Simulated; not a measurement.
# TiCs2Br6, PBE with spin-orbit coupling: a self-consistent calculation at fixed positions

Program: an electronic-structure code (development build), plane waves with its own PAW datasets. The cell is a known structure type with other elements put in, then strained and with its atoms displaced. It was generated, and needn't be a real material.

## Input

Lengths are in Å, energies in eV and positions fractional. Keys for the starting density, mixing and convergence are left out.

```yaml
crystal:
  lattice:
    - [0.001797, 5.278807, 5.282542]
    - [5.280064, 0.004865, 5.279475]
    - [5.283624, 5.279299, 0.001306]
  atoms:
    - { symbol: Ti, position: [0.998346, 0.010231, 0.002238] }
    - { symbol: Cs, position: [0.242931, 0.252664, 0.249644] }
    - { symbol: Cs, position: [0.747895, 0.759311, 0.743323] }
    - { symbol: Br, position: [0.759139, 0.233283, 0.227988] }
    - { symbol: Br, position: [0.223006, 0.783656, 0.226358] }
    - { symbol: Br, position: [0.212538, 0.775671, 0.775589] }
    - { symbol: Br, position: [0.763045, 0.237145, 0.766513] }
    - { symbol: Br, position: [0.215736, 0.242037, 0.767596] }
    - { symbol: Br, position: [0.756073, 0.77426, 0.238109] }
kpoints:
  mp_grid: { grid: [3, 3, 3], shift: [0.5, 0.5, 0.5] }
magnetization:
  noncollinear: true
  spin_orbit: true
scf:
  occupations: { method: fermi_dirac }
hamiltonian:
  pseudopotentials: { kind: paw_fr }
  xc: pbe
total_charge: -1
basis:
  ecutwfc: 420
```

## Result

- Free energy: -30558.6060 eV per cell, -3395.4007 eV per atom (its zero depends on the PAW datasets)
- Energy extrapolated to zero smearing: -30558.4887 eV per cell
- Valence electrons: 73
- k-points at the start of the run: 14
- Spin: spinor wavefunctions, with every site's spin moment under 0.01 μB

Electrons near each atom are the smooth valence density's integral over a sphere (radii in Å: Ti 1.40, Cs 1.40, Br 1.40). The spheres may overlap, only waves up to 11 Å⁻¹ are summed, and the values aren't ionic charges.

| Atom | Electrons |
|---|---|
| Ti 1 | 11.37 |
| Cs 2 | 6.71 |
| Cs 3 | 6.71 |
| Br 4 | 6.22 |
| Br 5 | 6.22 |
| Br 6 | 6.20 |
| Br 7 | 6.19 |
| Br 8 | 6.22 |
| Br 9 | 6.18 |

Long-wave Fourier components of the smooth valence density, as its integral over the cell times exp(-iG·r), in electrons:

| h k l | d, Å | Re | Im |
|---|---|---|---|
| 1 1 1 | 6.099 | 14.4 | -0.51 |
| 0 0 1 | 6.097 | 14.2 | -0.15 |
| 1 0 0 | 6.096 | 15.0 | 0.51 |
| 0 1 0 | 6.092 | 14.9 | -0.86 |
| 0 1 1 | 5.281 | 8.90 | -1.39 |
| 1 1 0 | 5.280 | 8.77 | -0.40 |
| 1 0 1 | 5.277 | 8.83 | 0.24 |
| 1 0 -1 | 3.735 | 9.54 | -1.17 |
| 1 1 2 | 3.735 | 9.43 | -0.86 |
| 2 1 1 | 3.734 | 9.36 | -0.22 |
| 1 2 1 | 3.733 | 9.33 | -1.76 |
| 0 1 -1 | 3.731 | 9.36 | -0.13 |
| 1 -1 0 | 3.731 | 9.51 | 0.56 |
| 0 1 2 | 3.185 | 6.21 | -0.63 |

A later search on this cell and these settings reached a state 13 meV per atom lower, so the state above isn't the ground state.
